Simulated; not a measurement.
# Ba3In2Br2O5, a composed functional: a self-consistent calculation at fixed positions

Program: an electronic-structure code (development build), plane waves with its own PAW datasets. The cell is a known structure type with other elements put in, at an estimated volume, with no exact symmetry. It was generated, and needn't be a real material.

## Input

Lengths are in Å, energies in eV and positions fractional. Keys for the starting density, mixing and convergence are left out.

```yaml
crystal:
  lattice:
    - [0.084497, 4.23197172, 0.01507583]
    - [4.25519275, 0.084497, 0.04943004]
    - [2.01965192, 2.11242708, -12.78863033]
  atoms:
    - { symbol: Ba, position: [0.520778, 0.487124, 0.001354] }
    - { symbol: Ba, position: [0.345955, 0.331756, 0.314355] }
    - { symbol: Ba, position: [0.670097, 0.674469, 0.690313] }
    - { symbol: In, position: [0.082962, 0.092468, 0.841884] }
    - { symbol: In, position: [0.91998, 0.93333, 0.154706] }
    - { symbol: Br, position: [0.19846, 0.189692, 0.590364] }
    - { symbol: Br, position: [0.793366, 0.787102, 0.410091] }
    - { symbol: O, position: [0.591658, 0.08867, 0.825814] }
    - { symbol: O, position: [0.10425, 0.583161, 0.822163] }
    - { symbol: O, position: [0.442972, 0.915478, 0.179361] }
    - { symbol: O, position: [0.911579, 0.417145, 0.180189] }
    - { symbol: O, position: [0.002524, 0.99023, 0.000659] }
kpoints:
  mp_grid: { grid: [4, 4, 2], shift: [0.0, 0.5, 0.0] }
magnetization:
  spin_polarized: false
scf:
  occupations: { method: fermi_dirac }
  lower_state_search: "off"
hamiltonian:
  pseudopotentials: { kind: paw }
  xc: { exchange: { b88: 0.7, slater: 0.3 }, correlation: pbe }
basis:
  ecutwfc: 420
```

## Result

- Free energy: -37122.3801 eV per cell, -3093.5317 eV per atom (its zero depends on the PAW datasets)
- Energy extrapolated to zero smearing: -37122.3800 eV per cell
- Valence electrons: 100
- k-points at the start of the run: 16
- Spin: not polarised

Electrons near each atom are the smooth valence density's integral over a sphere (radii in Å: Ba 1.40, In 1.40, Br 1.40, O 0.95). The spheres may overlap, only waves up to 11 Å⁻¹ are summed, and the values aren't ionic charges.

| Atom | Electrons |
|---|---|
| Ba 1 | 7.33 |
| Ba 2 | 7.41 |
| Ba 3 | 7.41 |
| In 4 | 11.79 |
| In 5 | 11.89 |
| Br 6 | 6.13 |
| Br 7 | 6.13 |
| O 8 | 5.64 |
| O 9 | 5.64 |
| O 10 | 5.65 |
| O 11 | 5.62 |
| O 12 | 5.71 |

Long-wave Fourier components of the smooth valence density, as its integral over the cell times exp(-iG·r), in electrons:

| h k l | d, Å | Re | Im |
|---|---|---|---|
| 0 0 1 | 12.818 | 21.2 | 0.02 |
| 0 0 2 | 6.409 | -15.4 | 0.28 |
| 0 0 3 | 4.273 | -17.1 | -0.53 |
| 0 1 0 | 4.210 | 13.6 | -1.26 |
| 0 1 1 | 4.179 | 12.0 | -1.05 |
| 1 0 0 | 4.177 | 12.4 | 1.44 |
| 1 0 1 | 4.169 | 13.3 | 1.69 |
| 0 1 -1 | 3.842 | 5.33 | -0.77 |
| 1 0 -1 | 3.800 | 3.59 | 0.04 |
| 1 0 2 | 3.781 | 6.97 | -0.50 |
| 0 1 2 | 3.772 | 6.05 | -1.00 |
| 0 1 -2 | 3.311 | -7.24 | 1.71 |
| 1 0 -2 | 3.273 | -7.50 | 0.71 |
| 1 0 3 | 3.252 | -5.69 | -0.37 |

This state isn't known to be the ground state.
